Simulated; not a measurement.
# V2Ca6N6, LDA: a self-consistent calculation at fixed positions

Program: an electronic-structure code (development build), plane waves with its own PAW datasets. The cell is a slab in vacuum. It was generated, and needn't be a real material.

## Input

Lengths are in Å, energies in eV and positions fractional. Keys for the starting density, mixing and convergence are left out.

```yaml
crystal:
  lattice:
    - [5.037833, 0.0, 0.0]
    - [-0.021161, -6.665692, 0.0]
    - [0.0, 0.0, 16.734096]
  atoms:
    - { symbol: V, position: [0.217146, 0.968429, 0.323744], spin: 2.0 }
    - { symbol: V, position: [0.762056, 0.269155, 0.073206], spin: 2.0 }
    - { symbol: Ca, position: [0.247879, 0.453928, 0.159485] }
    - { symbol: Ca, position: [0.763748, 0.728939, 0.236508] }
    - { symbol: Ca, position: [0.248282, 0.945306, 0.121411] }
    - { symbol: Ca, position: [0.739737, 0.220196, 0.262235] }
    - { symbol: Ca, position: [0.218276, 0.496, 0.350314] }
    - { symbol: Ca, position: [0.762019, 0.684144, 0.039138] }
    - { symbol: "N", position: [0.268983, 0.764304, 0.244248] }
    - { symbol: "N", position: [0.760912, 0.46094, 0.142365] }
    - { symbol: "N", position: [0.750885, 0.505589, 0.359067] }
    - { symbol: "N", position: [0.232914, 0.689655, 0.025034] }
    - { symbol: "N", position: [0.731317, 0.9912, 0.118811] }
    - { symbol: "N", position: [0.235417, 0.221522, 0.274135] }
kpoints:
  mp_grid: { grid: [4, 3, 1], shift: [0.5, 0.0, 0.0] }
magnetization:
  spin_polarized: true
scf:
  occupations: { method: methfessel_paxton, width: 0.0139 }
hamiltonian:
  pseudopotentials: { kind: paw }
  xc: lda
basis:
  ecutwfc: 420
```

## Result

- Free energy: -18602.8893 eV per cell, -1328.7778 eV per atom (its zero depends on the PAW datasets)
- Energy extrapolated to zero smearing: -18602.8892 eV per cell
- Valence electrons: 116
- k-points at the start of the run: 6
- Spin: collinear
- Total spin moment of the cell: about 1.7 μB

Electrons near each atom are the smooth valence density's integral over a sphere (radii in Å: V 1.40, Ca 1.40, N 1.02). The spheres may overlap, only waves up to 11 Å⁻¹ are summed, and the values aren't ionic charges. The spin moments are the program's own, from other spheres that don't overlap.

| Atom | Electrons | Spin moment, μB |
|---|---|---|
| V 1 | 12.44 | 0.91 |
| V 2 | 12.73 | 0.74 |
| Ca 3 | 8.60 | 0.01 |
| Ca 4 | 8.62 | 0.01 |
| Ca 5 | 8.64 | -0.01 |
| Ca 6 | 8.57 | 0.01 |
| Ca 7 | 8.64 | 0.00 |
| Ca 8 | 8.64 | 0.01 |
| N 9 | 4.76 | -0.08 |
| N 10 | 4.97 | -0.07 |
| N 11 | 4.47 | -0.39 |
| N 12 | 4.47 | -0.45 |
| N 13 | 4.67 | -0.07 |
| N 14 | 4.79 | -0.08 |

Long-wave Fourier components of the smooth valence density, as its integral over the cell times exp(-iG·r), in electrons:

| h k l | d, Å | Re | Im |
|---|---|---|---|
| 0 0 1 | 16.734 | 29.7 | -83.4 |
| 0 0 2 | 8.367 | -22.5 | -18.2 |
| 0 1 0 | 6.666 | -6.98 | 2.81 |
| 0 1 1 | 6.192 | -2.68 | 5.32 |
| 0 1 -1 | 6.192 | -0.49 | 1.04 |
| 0 0 3 | 5.578 | 16.0 | -9.57 |
| 0 1 2 | 5.213 | -6.79 | 2.98 |
| 0 1 -2 | 5.213 | -3.57 | 4.46 |
| 1 0 0 | 5.038 | 5.66 | 0.36 |
| 1 0 1 | 4.824 | -4.73 | 11.1 |
| 1 0 -1 | 4.824 | 4.45 | 18.7 |
| 1 0 2 | 4.316 | 15.7 | 13.9 |
| 1 0 -2 | 4.316 | -16.7 | 9.81 |
| 0 1 3 | 4.278 | -3.75 | 9.86 |

This state isn't known to be the ground state.
